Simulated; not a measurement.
# Cl6Dy2, PBE: a self-consistent calculation at fixed positions

Program: an electronic-structure code (development build), plane waves with its own PAW datasets. The cell matches entry 1534986 of the Crystallography Open Database, at 1.002 times its volume per atom.

## Input

Lengths are in Å, energies in eV and positions fractional. Keys for the starting density, mixing and convergence are left out.

```yaml
crystal:
  lattice:
    - [1.90929662, 5.91151458, 0.0]
    - [1.90929662, -5.91151458, 0.0]
    - [0.0, 0.0, -8.51278113]
  atoms:
    - { symbol: Cl, position: [0.5864, 0.4136, 0.75] }
    - { symbol: Cl, position: [0.4136, 0.5864, 0.25] }
    - { symbol: Cl, position: [0.1479, 0.8521, 0.4335] }
    - { symbol: Cl, position: [0.8521, 0.1479, 0.9335] }
    - { symbol: Cl, position: [0.8521, 0.1479, 0.5665] }
    - { symbol: Cl, position: [0.1479, 0.8521, 0.0665] }
    - { symbol: Dy, position: [0.2432, 0.7568, 0.75] }
    - { symbol: Dy, position: [0.7568, 0.2432, 0.25] }
kpoints:
  mp_grid: { grid: [5, 5, 2], shift: [0.5, 0.5, 0.0] }
magnetization:
  spin_polarized: true
scf:
  occupations: { method: fermi_dirac }
hamiltonian:
  pseudopotentials: { kind: paw }
  xc: pbe
basis:
  ecutwfc: 420
```

## Result

- Free energy: -27704.9444 eV per cell, -3463.1180 eV per atom (its zero depends on the PAW datasets)
- Energy extrapolated to zero smearing: -27704.8222 eV per cell
- Valence electrons: 82
- k-points at the start of the run: 18
- Spin: collinear
- Total spin moment of the cell: about 10.0 μB

Electrons near each atom are the smooth valence density's integral over a sphere (radii in Å: Cl 1.28, Dy 1.40). The spheres may overlap, only waves up to 11 Å⁻¹ are summed, and the values aren't ionic charges. The spin moments are the program's own, from other spheres that don't overlap.

| Atom | Electrons | Spin moment, μB |
|---|---|---|
| Cl 1 | 6.25 | 0.04 |
| Cl 2 | 6.25 | 0.04 |
| Cl 3 | 6.25 | 0.02 |
| Cl 4 | 6.25 | 0.02 |
| Cl 5 | 6.25 | 0.02 |
| Cl 6 | 6.25 | 0.02 |
| Dy 7 | 17.65 | 4.86 |
| Dy 8 | 17.65 | 4.86 |

Long-wave Fourier components of the smooth valence density, as its integral over the cell times exp(-iG·r), in electrons:

| h k l | d, Å | Re | Im |
|---|---|---|---|
| 1 -1 0 | 5.912 | -35.2 | 0.00 |
| 1 -1 1 | 4.856 | 3.98 | 0.00 |
| 1 -1 -1 | 4.856 | -3.98 | 0.00 |
| 0 0 2 | 4.256 | -26.9 | 0.00 |
| 0 1 0 | 3.634 | 4.18 | 0.00 |
| 1 0 0 | 3.634 | 4.18 | 0.00 |
| 1 -1 2 | 3.454 | 20.2 | 0.00 |
| 1 -1 -2 | 3.454 | 20.2 | 0.00 |
| 0 1 1 | 3.342 | -17.2 | 0.00 |
| 0 1 -1 | 3.342 | 17.2 | 0.00 |
| 1 0 1 | 3.342 | 17.2 | 0.00 |
| 1 0 -1 | 3.342 | -17.2 | 0.00 |
| 2 -2 0 | 2.956 | 9.13 | 0.00 |
| 2 -2 1 | 2.792 | 3.94 | 0.00 |

This state isn't known to be the ground state. An open f shell has many self-consistent states, and a run often ends in a higher one.
